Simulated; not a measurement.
# Np2O4, PBE +U: a self-consistent calculation at fixed positions

Program: an electronic-structure code (development build), plane waves with its own PAW datasets. The cell is a known structure type with other elements put in, at an estimated volume. It was generated, and needn't be a real material.

## Input

Lengths are in Å, energies in eV and positions fractional. Keys for the starting density, mixing and convergence are left out.

```yaml
crystal:
  lattice:
    - [2.74891786, 2.74891786, 0.0]
    - [-2.74891786, 2.74891786, 0.0]
    - [0.0, 0.0, 5.49783572]
  atoms:
    - { symbol: Np, position: [0.0, 0.0, 0.0], spin: 3.0 }
    - { symbol: Np, position: [0.5, 0.5, 0.5], spin: 3.0 }
    - { symbol: O, position: [0.5, 0.0, 0.25] }
    - { symbol: O, position: [0.0, 0.5, 0.75] }
    - { symbol: O, position: [0.5, 0.0, 0.75] }
    - { symbol: O, position: [0.0, 0.5, 0.25] }
kpoints:
  mp_grid: { grid: [5, 5, 4], shift: [0.0, 0.0, 0.0] }
magnetization:
  spin_polarized: true
scf:
  occupations: { method: fermi_dirac }
hamiltonian:
  pseudopotentials: { kind: paw }
  xc: pbe
  hubbard:
    projectors: all-electron-ortho-atomic
    sites: [{ species: Np, l: f, u_eff: 2.36 }]
basis:
  ecutwfc: 420
```

## Result

- Free energy: -31405.7630 eV per cell, -5234.2938 eV per atom (its zero depends on the PAW datasets)
- Energy extrapolated to zero smearing: -31405.7628 eV per cell
- Valence electrons: 54
- k-points at the start of the run: 51 (the crystal's symmetry wasn't imposed)
- Spin: collinear
- Total spin moment of the cell: about 6.0 μB

Electrons near each atom are the smooth valence density's integral over a sphere (radii in Å: Np 1.40, O 0.95). The spheres may overlap, only waves up to 11 Å⁻¹ are summed, and the values aren't ionic charges. The spin moments are the program's own, from other spheres that don't overlap.

| Atom | Electrons | Spin moment, μB |
|---|---|---|
| Np 1 | 12.01 | 2.72 |
| Np 2 | 12.01 | 2.72 |
| O 3 | 5.71 | -0.03 |
| O 4 | 5.71 | -0.03 |
| O 5 | 5.71 | -0.03 |
| O 6 | 5.71 | -0.03 |

Long-wave Fourier components of the smooth valence density, as the integral over the cell of the density times exp(-iG·r), in electrons:

| h k l | d, Å | Re | Im |
|---|---|---|---|
| 0 1 1 | 3.174 | 14.1 | 0.00 |
| 0 1 -1 | 3.174 | 14.1 | 0.00 |
| 1 0 1 | 3.174 | 14.1 | 0.00 |
| 1 0 -1 | 3.174 | 14.1 | 0.00 |
| 0 0 2 | 2.749 | -5.77 | 0.00 |
| 1 1 0 | 2.749 | -5.77 | 0.00 |
| 1 -1 0 | 2.749 | -5.77 | 0.00 |
| 0 2 0 | 1.944 | 16.9 | 0.00 |
| 1 1 2 | 1.944 | 16.9 | 0.00 |
| 1 1 -2 | 1.944 | 16.9 | 0.00 |
| 1 -1 2 | 1.944 | 16.9 | 0.00 |
| 1 -1 -2 | 1.944 | 16.9 | 0.00 |
| 2 0 0 | 1.944 | 16.9 | 0.00 |
| 0 1 3 | 1.658 | 2.89 | 0.00 |

This state isn't known to be the ground state. An open f shell has many self-consistent states, and a run often ends in a higher one.
